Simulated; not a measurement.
# Ga4CaBaO8, r2SCAN: a self-consistent calculation at fixed positions

Program: an electronic-structure code (development build), plane waves with its own PAW datasets. The cell matches entry 2008101 of the Crystallography Open Database, at 1.021 times its volume per atom.

## Input

Lengths are in Å, energies in eV and positions fractional. Keys for the starting density, mixing and convergence are left out.

```yaml
crystal:
  lattice:
    - [-4.15565566, 4.63644994, 2.59857501]
    - [4.15565566, -4.63644994, 2.59857501]
    - [4.15565566, 4.63644994, -2.59857501]
  atoms:
    - { symbol: Ga, position: [0.6284, 0.7528, 0.4588] }
    - { symbol: Ga, position: [0.294, 0.1696, 0.5412] }
    - { symbol: Ga, position: [0.6284, 0.1696, 0.8756] }
    - { symbol: Ga, position: [0.294, 0.7528, 0.1244] }
    - { symbol: Ca, position: [0.9339, 0.4339, 0.5] }
    - { symbol: Ba, position: [0.0, 0.0, 0.0] }
    - { symbol: O, position: [0.2746, 0.3991, 0.4633] }
    - { symbol: O, position: [0.9358, 0.8113, 0.5367] }
    - { symbol: O, position: [0.2746, 0.8113, 0.8755] }
    - { symbol: O, position: [0.9358, 0.3991, 0.1245] }
    - { symbol: O, position: [0.4086, 0.079, 0.3296] }
    - { symbol: O, position: [0.7494, 0.079, 0.6704] }
    - { symbol: O, position: [0.581, 0.7682, 0.1872] }
    - { symbol: O, position: [0.581, 0.3938, 0.8128] }
kpoints:
  mp_grid: { grid: [4, 4, 3], shift: [0.0, 0.5, 0.5] }
magnetization:
  spin_polarized: false
scf:
  occupations: { method: fermi_dirac }
  lower_state_search: "off"
hamiltonian:
  pseudopotentials: { kind: paw }
  xc: r2scan
basis:
  ecutwfc: 500
```

## Result

- Free energy: -27509.4796 eV per cell, -1964.9628 eV per atom (its zero depends on the PAW datasets)
- Energy extrapolated to zero smearing: -27509.4796 eV per cell
- Valence electrons: 120
- k-points at the start of the run: 24
- Spin: not polarised

Electrons near each atom are the smooth valence density's integral over a sphere (radii in Å: Ga 1.40, Ca 1.40, Ba 1.40, O 0.95). The spheres may overlap, only waves up to 11 Å⁻¹ are summed, and the values aren't ionic charges.

| Atom | Electrons |
|---|---|
| Ga 1 | 13.32 |
| Ga 2 | 13.32 |
| Ga 3 | 13.32 |
| Ga 4 | 13.32 |
| Ca 5 | 8.40 |
| Ba 6 | 7.33 |
| O 7 | 5.77 |
| O 8 | 5.77 |
| O 9 | 5.77 |
| O 10 | 5.77 |
| O 11 | 5.79 |
| O 12 | 5.79 |
| O 13 | 5.73 |
| O 14 | 5.73 |

Long-wave Fourier components of the smooth valence density, as its integral over the cell times exp(-iG·r), in electrons:

| h k l | d, Å | Re | Im |
|---|---|---|---|
| 0 0 1 | 6.189 | -11.0 | 0.00 |
| 1 -1 0 | 6.189 | -11.0 | 0.00 |
| 1 -1 1 | 4.636 | -14.8 | 0.00 |
| 0 1 -1 | 4.534 | -13.6 | -0.79 |
| 1 0 0 | 4.534 | -13.6 | -0.79 |
| 0 1 0 | 4.407 | 10.9 | 0.14 |
| 1 0 -1 | 4.407 | 10.9 | 0.14 |
| 1 -1 -1 | 4.156 | -38.2 | 0.00 |
| 0 1 -2 | 3.194 | -11.8 | -1.06 |
| 1 0 1 | 3.194 | -11.8 | -1.06 |
| 1 -2 1 | 3.194 | -11.8 | 1.06 |
| 2 -1 0 | 3.194 | -11.8 | -1.06 |
| 0 0 2 | 3.095 | 22.0 | 0.00 |
| 2 -2 0 | 3.095 | 22.0 | 0.00 |

This state isn't known to be the ground state.
